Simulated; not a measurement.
# Te2Yb2, r2SCAN: a self-consistent calculation at fixed positions

Program: an electronic-structure code (development build), plane waves with its own PAW datasets. The cell matches entry 1540129 of the Crystallography Open Database, at 1.010 times its volume per atom.

## Input

Lengths are in Å, energies in eV and positions fractional. Keys for the starting density, mixing and convergence are left out.

```yaml
crystal:
  lattice:
    - [3.19383553, 6.38767106, 3.19383553]
    - [3.19383553, 0.0, 3.19383553]
    - [-3.19383553, 0.0, 3.19383553]
  atoms:
    - { symbol: Te, position: [0.0, 0.0, 0.0] }
    - { symbol: Te, position: [0.5, 0.0, 0.5] }
    - { symbol: Yb, position: [0.0, 0.5, 0.5], spin: 1.0 }
    - { symbol: Yb, position: [0.5, 0.5, 0.0], spin: 1.0 }
kpoints:
  mp_grid: { grid: [3, 5, 4], shift: [0.5, 0.0, 0.0] }
magnetization:
  spin_polarized: true
scf:
  occupations: { method: gaussian, width: 0.0222 }
hamiltonian:
  pseudopotentials: { kind: paw }
  xc: r2scan
basis:
  ecutwfc: 500
```

## Result

- Free energy: -41608.5702 eV per cell, -10402.1425 eV per atom (its zero depends on the PAW datasets)
- Energy extrapolated to zero smearing: -41608.5699 eV per cell
- Valence electrons: 80
- k-points at the start of the run: 24
- Spin: collinear
- Total spin moment of the cell: about 0.1 μB

Electrons near each atom are the smooth valence density's integral over a sphere (radii in Å: Te 1.40, Yb 1.40). The spheres may overlap, only waves up to 11 Å⁻¹ are summed, and the values aren't ionic charges. The spin moments are the program's own, from other spheres that don't overlap.

| Atom | Electrons | Spin moment, μB |
|---|---|---|
| Te 1 | 14.26 | 0.00 |
| Te 2 | 14.26 | 0.00 |
| Yb 3 | 22.00 | 0.03 |
| Yb 4 | 22.00 | 0.03 |

Long-wave Fourier components of the smooth valence density, as its integral over the cell times exp(-iG·r), in electrons:

| h k l | d, Å | Re | Im |
|---|---|---|---|
| 0 1 0 | 3.688 | -14.4 | 0.00 |
| 1 0 1 | 3.688 | -14.4 | 0.00 |
| 2 1 0 | 3.688 | -14.4 | 0.00 |
| 1 0 -1 | 3.688 | -14.4 | 0.00 |
| 1 1 -1 | 3.194 | 54.0 | 0.00 |
| 1 1 1 | 3.194 | 54.0 | 0.00 |
| 2 0 0 | 3.194 | 54.1 | 0.00 |
| 0 0 2 | 2.258 | 40.9 | 0.00 |
| 1 -1 1 | 2.258 | 40.9 | 0.00 |
| 1 -1 -1 | 2.258 | 40.9 | 0.00 |
| 2 2 0 | 2.258 | 40.9 | 0.00 |
| 3 1 1 | 2.258 | 40.9 | 0.00 |
| 3 1 -1 | 2.258 | 40.9 | 0.00 |
| 1 2 -1 | 1.926 | -11.9 | 0.00 |

This state isn't known to be the ground state.
